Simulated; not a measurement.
# Te4Cu2Al, PBE0: a self-consistent calculation at fixed positions

Program: an electronic-structure code (development build), plane waves with its own PAW datasets. The cell is a crystal's, with a point defect. It was generated, and needn't be a real material.

## Input

Lengths are in Å, energies in eV and positions fractional. Keys for the starting density, mixing and convergence are left out.

```yaml
crystal:
  lattice:
    - [-0.053556, 5.961982, 0.000397]
    - [5.852792, -0.053556, -0.002156]
    - [2.901748, 2.953821, -5.87527]
  atoms:
    - { symbol: Te, position: [0.356648, 0.376699, 0.736553] }
    - { symbol: Te, position: [0.65857, 0.084946, 0.23533] }
    - { symbol: Te, position: [0.839171, 0.84846, 0.784214] }
    - { symbol: Te, position: [0.119724, 0.619055, 0.256318] }
    - { symbol: Cu, position: [0.019752, 0.991459, 0.018378] }
    - { symbol: Cu, position: [0.761465, 0.289457, 0.467201] }
    - { symbol: Al, position: [0.233371, 0.756084, 0.499017] }
kpoints:
  mp_grid: { grid: [2, 2, 2], shift: [0, 0, 0] }
magnetization:
  spin_polarized: false
scf:
  occupations: { method: fermi_dirac, width: 0.0185 }
hamiltonian:
  pseudopotentials: { kind: paw }
  xc: pbe0
basis:
  ecutwfc: 420
```

## Result

The hybrid ran on the mesh above. Its free energy and density were then corrected to a 4×4×3 mesh, by adding the change that a PBE run showed between the two meshes.

- Free energy: -41720.3681 eV per cell, -5960.0526 eV per atom (its zero depends on the PAW datasets)
- Valence electrons: 105
- k-points at the start of the run: 8
- Spin: not polarised

Electrons near each atom are the smooth valence density's integral over a sphere (radii in Å: Te 1.40, Cu 1.40, Al 1.40). The spheres may overlap, only waves up to 11 Å⁻¹ are summed, and the values aren't ionic charges.

| Atom | Electrons |
|---|---|
| Te 1 | 14.17 |
| Te 2 | 14.18 |
| Te 3 | 14.00 |
| Te 4 | 14.26 |
| Cu 5 | 18.88 |
| Cu 6 | 18.59 |
| Al 7 | 2.24 |

Long-wave Fourier components of the smooth valence density, as its integral over the cell times exp(-iG·r), in electrons:

| h k l | d, Å | Re | Im |
|---|---|---|---|
| 0 0 1 | 5.874 | 0.83 | -5.90 |
| 1 0 0 | 5.316 | 19.8 | 16.3 |
| 1 0 1 | 5.316 | 21.4 | -18.7 |
| 0 1 1 | 5.240 | 22.7 | 13.0 |
| 0 1 0 | 5.237 | 12.9 | -10.4 |
| 1 -1 0 | 4.215 | -0.05 | 1.58 |
| 1 1 1 | 4.139 | -1.01 | -3.62 |
| 1 -1 -1 | 3.425 | 29.6 | -41.1 |
| 1 -1 1 | 3.423 | 33.4 | 41.9 |
| 1 1 2 | 3.384 | 35.2 | -43.7 |
| 1 1 0 | 3.383 | 24.4 | 34.5 |
| 1 0 -1 | 3.273 | 10.6 | -7.61 |
| 1 0 2 | 3.273 | 5.71 | 11.8 |
| 0 1 2 | 3.256 | 11.8 | -17.8 |

This state isn't known to be the ground state.
